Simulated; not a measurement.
# Ni3S2Cd2Zn2P2Ca, r2SCAN: a self-consistent calculation at fixed positions

Program: an electronic-structure code (development build), plane waves with its own PAW datasets. The cell is a stack of two films. It was generated, and needn't be a real material.

## Input

Lengths are in Å, energies in eV and positions fractional. Keys for the starting density, mixing and convergence are left out.

```yaml
crystal:
  lattice:
    - [4.58446, 0.033739, -0.025505]
    - [2.263009, -3.985631, -0.052895]
    - [-0.063477, 0.115365, 11.333354]
  atoms:
    - { symbol: Ni, position: [0.837005, 0.894546, 0.416324] }
    - { symbol: Ni, position: [0.818951, 0.402621, 0.415835] }
    - { symbol: Ni, position: [0.30994, 0.914571, 0.4092] }
    - { symbol: S, position: [0.33265, 0.400421, 0.078192] }
    - { symbol: S, position: [0.655026, 0.733381, 0.246824] }
    - { symbol: Cd, position: [0.329948, 0.412053, 0.414671] }
    - { symbol: Cd, position: [0.987032, 0.064308, 0.160005] }
    - { symbol: Zn, position: [0.477884, 0.446321, 0.600906] }
    - { symbol: Zn, position: [0.816962, 0.762793, 0.914654] }
    - { symbol: P, position: [0.471345, 0.404904, 0.877363] }
    - { symbol: P, position: [0.81073, 0.759565, 0.638026] }
    - { symbol: Ca, position: [0.139849, 0.115378, 0.75872] }
kpoints:
  mp_grid: { grid: [5, 5, 2], shift: [0.0, 0.5, 0.5] }
magnetization:
  spin_polarized: false
scf:
  occupations: { method: fermi_dirac }
  lower_state_search: "off"
hamiltonian:
  pseudopotentials: { kind: paw }
  xc: r2scan
basis:
  ecutwfc: 500
```

## Result

- Free energy: -45873.3045 eV per cell, -3822.7754 eV per atom (its zero depends on the PAW datasets)
- Energy extrapolated to zero smearing: -45873.1880 eV per cell
- Valence electrons: 150
- k-points at the start of the run: 25
- Spin: not polarised

Electrons near each atom are the smooth valence density's integral over a sphere (radii in Å: Ni 1.38, S 1.32, Cd 1.40, Zn 1.40, P 1.39, Ca 1.40). The spheres may overlap, only waves up to 11 Å⁻¹ are summed, and the values aren't ionic charges.

| Atom | Electrons |
|---|---|
| Ni 1 | 18.32 |
| Ni 2 | 18.37 |
| Ni 3 | 18.33 |
| S 4 | 5.23 |
| S 5 | 5.37 |
| Cd 6 | 19.69 |
| Cd 7 | 18.54 |
| Zn 8 | 11.40 |
| Zn 9 | 11.01 |
| P 10 | 4.43 |
| P 11 | 4.38 |
| Ca 12 | 8.50 |

Long-wave Fourier components of the smooth valence density, as its integral over the cell times exp(-iG·r), in electrons:

| h k l | d, Å | Re | Im |
|---|---|---|---|
| 0 0 1 | 11.331 | -45.0 | -32.7 |
| 0 0 2 | 5.665 | 21.7 | 39.2 |
| 1 0 0 | 4.003 | 9.89 | 4.35 |
| 0 1 0 | 4.002 | 4.91 | -1.38 |
| 1 1 0 | 3.952 | 13.5 | 2.45 |
| 0 1 -1 | 3.797 | 13.9 | 14.0 |
| 0 0 3 | 3.777 | -10.1 | -47.1 |
| 1 0 1 | 3.775 | 15.2 | -6.12 |
| 1 0 -1 | 3.774 | 12.5 | 15.4 |
| 1 1 -1 | 3.755 | -0.41 | 11.1 |
| 0 1 1 | 3.749 | 10.3 | -8.99 |
| 1 1 1 | 3.709 | -11.1 | -10.4 |
| 0 1 -2 | 3.300 | -0.54 | 7.56 |
| 1 1 -2 | 3.272 | -2.07 | 36.0 |

This state isn't known to be the ground state.
